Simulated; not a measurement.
# CaSi2, r2SCAN: a self-consistent calculation at fixed positions

Program: an electronic-structure code (development build), plane waves with its own PAW datasets. The cell is a known structure type with other elements put in, at an estimated volume. It was generated, and needn't be a real material.

## Input

Lengths are in Å, energies in eV and positions fractional. Keys for the starting density, mixing and convergence are left out.

```yaml
crystal:
  lattice:
    - [1.804422, 3.125347, 0.0]
    - [-1.804422, 3.125347, 0.0]
    - [0.0, 0.0, 5.606597]
  atoms:
    - { symbol: Ca, position: [0.0, 0.0, 0.0] }
    - { symbol: Si, position: [0.33333, 0.33334, 0.25] }
    - { symbol: Si, position: [0.66667, 0.66666, 0.75] }
kpoints:
  mp_grid: { grid: [6, 6, 3], shift: [0.0, 0.0, 0.0] }
magnetization:
  spin_polarized: false
scf:
  occupations: { method: fermi_dirac }
  lower_state_search: "off"
hamiltonian:
  pseudopotentials: { kind: paw }
  xc: r2scan
basis:
  ecutwfc: 500
```

## Result

- Free energy: -3093.9927 eV per cell, -1031.3309 eV per atom (its zero depends on the PAW datasets)
- Energy extrapolated to zero smearing: -3093.9458 eV per cell
- Valence electrons: 18
- k-points at the start of the run: 17
- Spin: not polarised

Electrons near each atom are the smooth valence density's integral over a sphere (radii in Å: Ca 1.40, Si 1.40). The spheres may overlap, only waves up to 11 Å⁻¹ are summed, and the values aren't ionic charges.

| Atom | Electrons |
|---|---|
| Ca 1 | 9.20 |
| Si 2 | 3.03 |
| Si 3 | 3.03 |

Long-wave Fourier components of the smooth valence density, as the integral over the cell of the density times exp(-iG·r), in electrons:

| h k l | d, Å | Re | Im |
|---|---|---|---|
| 0 0 1 | 5.607 | 8.25 | 0.00 |
| 0 1 0 | 3.125 | 4.71 | 0.00 |
| 1 0 0 | 3.125 | 4.71 | 0.00 |
| 1 1 0 | 3.125 | 4.71 | 0.00 |
| 0 0 2 | 2.803 | 3.79 | 0.00 |
| 0 1 1 | 2.730 | 3.91 | 0.00 |
| 0 1 -1 | 2.730 | 6.27 | 0.00 |
| 1 0 1 | 2.730 | 3.91 | 0.00 |
| 1 0 -1 | 2.730 | 6.27 | 0.00 |
| 1 1 1 | 2.730 | 6.27 | 0.00 |
| 1 1 -1 | 2.730 | 3.91 | 0.00 |
| 0 1 2 | 2.087 | 3.81 | 0.00 |
| 0 1 -2 | 2.087 | 4.11 | 0.00 |
| 1 0 2 | 2.087 | 3.81 | 0.00 |

This state isn't known to be the ground state.
